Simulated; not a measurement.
# S7P3Hg4, PBE: a self-consistent calculation at fixed positions

Program: an electronic-structure code (development build), plane waves with its own PAW datasets. The system is an isolated atom, molecule or cluster in a periodic box.

## Input

Lengths are in Å, energies in eV and positions fractional. Keys for the starting density, mixing and convergence are left out.

```yaml
crystal:
  lattice:
    - [21.772846, 0.0, 0.0]
    - [0.0, 21.772846, 0.0]
    - [0.0, 0.0, 21.772846]
  atoms:
    - { symbol: S, position: [0.5, 0.5, 0.5] }
    - { symbol: P, position: [0.559286574, 0.430567438, 0.484812029] }
    - { symbol: S, position: [0.640235825, 0.443621828, 0.526997516] }
    - { symbol: S, position: [0.522985642, 0.347875597, 0.505142384] }
    - { symbol: Hg, position: [0.414627094, 0.353826352, 0.482480017] }
    - { symbol: P, position: [0.580392785, 0.429531608, 0.383877794] }
    - { symbol: S, position: [0.499443534, 0.416477218, 0.341692307] }
    - { symbol: S, position: [0.616693717, 0.512223449, 0.363547439] }
    - { symbol: S, position: [0.639679359, 0.360099045, 0.368689823] }
    - { symbol: Hg, position: [0.440776752, 0.506272693, 0.386209806] }
    - { symbol: Hg, position: [0.725052265, 0.506272693, 0.386209806] }
    - { symbol: Hg, position: [0.560210986, 0.602494675, 0.482480017] }
    - { symbol: S, position: [0.332418204, 0.512223449, 0.363547439] }
    - { symbol: P, position: [0.296117272, 0.429531608, 0.383877794] }
kpoints:
  mp_grid: { grid: [1, 1, 1], shift: [0.0, 0.0, 0.0] }
magnetization:
  spin_polarized: true
scf:
  occupations: { method: gaussian, width: 0.0257 }
hamiltonian:
  pseudopotentials: { kind: paw }
  xc: pbe
basis:
  ecutwfc: 420
```

## Result

- Free energy: -63831.1897 eV per cell, -4559.3707 eV per atom (its zero depends on the PAW datasets)
- Energy extrapolated to zero smearing: -63831.1861 eV per cell
- Valence electrons: 137
- k-points at the start of the run: 1
- Spin: collinear
- Total spin moment of the cell: about 1.0 μB

Electrons near each atom are the smooth valence density's integral over a sphere (radii in Å: S 1.32, P 1.39, Hg 1.40). The spheres may overlap, only waves up to 11 Å⁻¹ are summed, and the values aren't ionic charges. The spin moments are the program's own, from other spheres that don't overlap.

| Atom | Electrons | Spin moment, μB |
|---|---|---|
| S 1 | 5.42 | 0.08 |
| P 2 | 5.59 | 0.00 |
| S 3 | 5.33 | 0.06 |
| S 4 | 5.43 | 0.08 |
| Hg 5 | 18.48 | 0.03 |
| P 6 | 5.59 | 0.00 |
| S 7 | 5.42 | 0.03 |
| S 8 | 5.45 | 0.19 |
| S 9 | 5.33 | 0.03 |
| Hg 10 | 18.55 | -0.01 |
| Hg 11 | 18.49 | 0.14 |
| Hg 12 | 18.48 | 0.09 |
| S 13 | 5.39 | -0.05 |
| P 14 | 4.27 | -0.24 |

Long-wave Fourier components of the smooth valence density, as its integral over the cell times exp(-iG·r), in electrons:

| h k l | d, Å | Re | Im |
|---|---|---|---|
| 0 0 1 | 21.773 | -114 | -54.3 |
| 0 1 0 | 21.773 | -116 | -22.1 |
| 1 0 0 | 21.773 | -99.7 | 18.0 |
| 0 1 1 | 15.396 | 88.0 | 67.9 |
| 0 1 -1 | 15.396 | 102 | -30.9 |
| 1 0 1 | 15.396 | 93.1 | 19.9 |
| 1 0 -1 | 15.396 | 77.0 | -48.4 |
| 1 1 0 | 15.396 | 75.2 | -0.80 |
| 1 -1 0 | 15.396 | 89.4 | -35.1 |
| 1 1 1 | 12.571 | -63.3 | -30.4 |
| 1 1 -1 | 12.571 | -59.3 | 31.1 |
| 1 -1 1 | 12.571 | -89.3 | -1.48 |
| 1 -1 -1 | 12.571 | -64.4 | 59.6 |
| 0 0 2 | 10.886 | 60.5 | 75.8 |

This state isn't known to be the ground state.
